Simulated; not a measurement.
# Ag2O2Ni, PBE +U: a self-consistent calculation at fixed positions

Program: an electronic-structure code (development build), plane waves with its own PAW datasets. The cell is strained, with displaced atoms. It was generated, and needn't be a real material.

## Input

Lengths are in Å, energies in eV and positions fractional. Keys for the starting density, mixing and convergence are left out.

```yaml
crystal:
  lattice:
    - [2.891293, -0.021454, 0.086743]
    - [-1.464227, 2.48825, -0.04495]
    - [-1.212858, 0.831546, 7.710994]
  symmetry: { detect: false, time_reversal: true }
  atoms:
    - { symbol: Ag, position: [0.245531, 0.81189, 0.616025] }
    - { symbol: Ag, position: [0.866367, 0.272608, 0.351485] }
    - { symbol: O, position: [0.40078, 0.65373, 0.120692] }
    - { symbol: O, position: [0.618547, 0.405486, 0.867478] }
    - { symbol: Ni, position: [0.980487, 0.020223, 0.000988], spin: 2.0 }
kpoints:
  mp_grid: { grid: [7, 7, 3], shift: [0.0, 0.0, 0.5] }
magnetization:
  spin_polarized: true
scf:
  occupations: { method: methfessel_paxton, width: 0.2954 }
  lower_state_search: "off"
hamiltonian:
  pseudopotentials: { kind: paw }
  xc: pbe
  hubbard:
    projectors: atomic
    sites: [{ l: d, u_eff: 6.32, site: 4 }]
    double_counting: amf
basis:
  ecutwfc: 420
```

## Result

- Free energy: -22153.4974 eV per cell, -4430.6995 eV per atom (its zero depends on the PAW datasets)
- Energy extrapolated to zero smearing: -22153.4982 eV per cell
- Valence electrons: 68
- k-points at the start of the run: 74
- Spin: collinear
- Total spin moment of the cell: about -0.8 μB

Electrons near each atom are the smooth valence density's integral over a sphere (radii in Å: Ag 1.40, O 0.95, Ni 1.38). The spheres may overlap, only waves up to 11 Å⁻¹ are summed, and the values aren't ionic charges. The spin moments are the program's own, from other spheres that don't overlap.

| Atom | Electrons | Spin moment, μB |
|---|---|---|
| Ag 1 | 18.16 | 0.00 |
| Ag 2 | 18.24 | 0.00 |
| O 3 | 5.78 | -0.09 |
| O 4 | 5.67 | -0.13 |
| Ni 5 | 18.70 | -0.51 |

Eigenvalues of the Hubbard occupation matrices (spin up; spin down):

- Ni 5 3d: 0.27 0.68 1.00 1.00 1.00; 0.44 0.98 1.00 1.00 1.00

Long-wave Fourier components of the smooth valence density, as the integral over the cell of the density times exp(-iG·r), in electrons:

| h k l | d, Å | Re | Im |
|---|---|---|---|
| 0 0 1 | 7.744 | 1.31 | -2.23 |
| 0 0 2 | 3.872 | 12.1 | -0.69 |
| 0 0 3 | 2.581 | 23.5 | 4.45 |
| 1 -1 -1 | 2.482 | 11.8 | 1.69 |
| 1 -1 0 | 2.481 | -6.24 | 4.72 |
| 1 0 0 | 2.478 | 13.5 | -0.91 |
| 0 1 0 | 2.463 | 9.17 | -1.21 |
| 0 1 1 | 2.422 | -5.04 | 1.21 |
| 1 0 -1 | 2.399 | -6.40 | 10.1 |
| 1 0 1 | 2.324 | 12.8 | -0.63 |
| 0 1 -1 | 2.279 | 16.4 | -4.40 |
| 1 -1 -2 | 2.261 | 14.5 | -0.51 |
| 1 -1 1 | 2.260 | 34.9 | 3.93 |
| 0 1 2 | 2.186 | 34.2 | -3.20 |

This state isn't known to be the ground state.
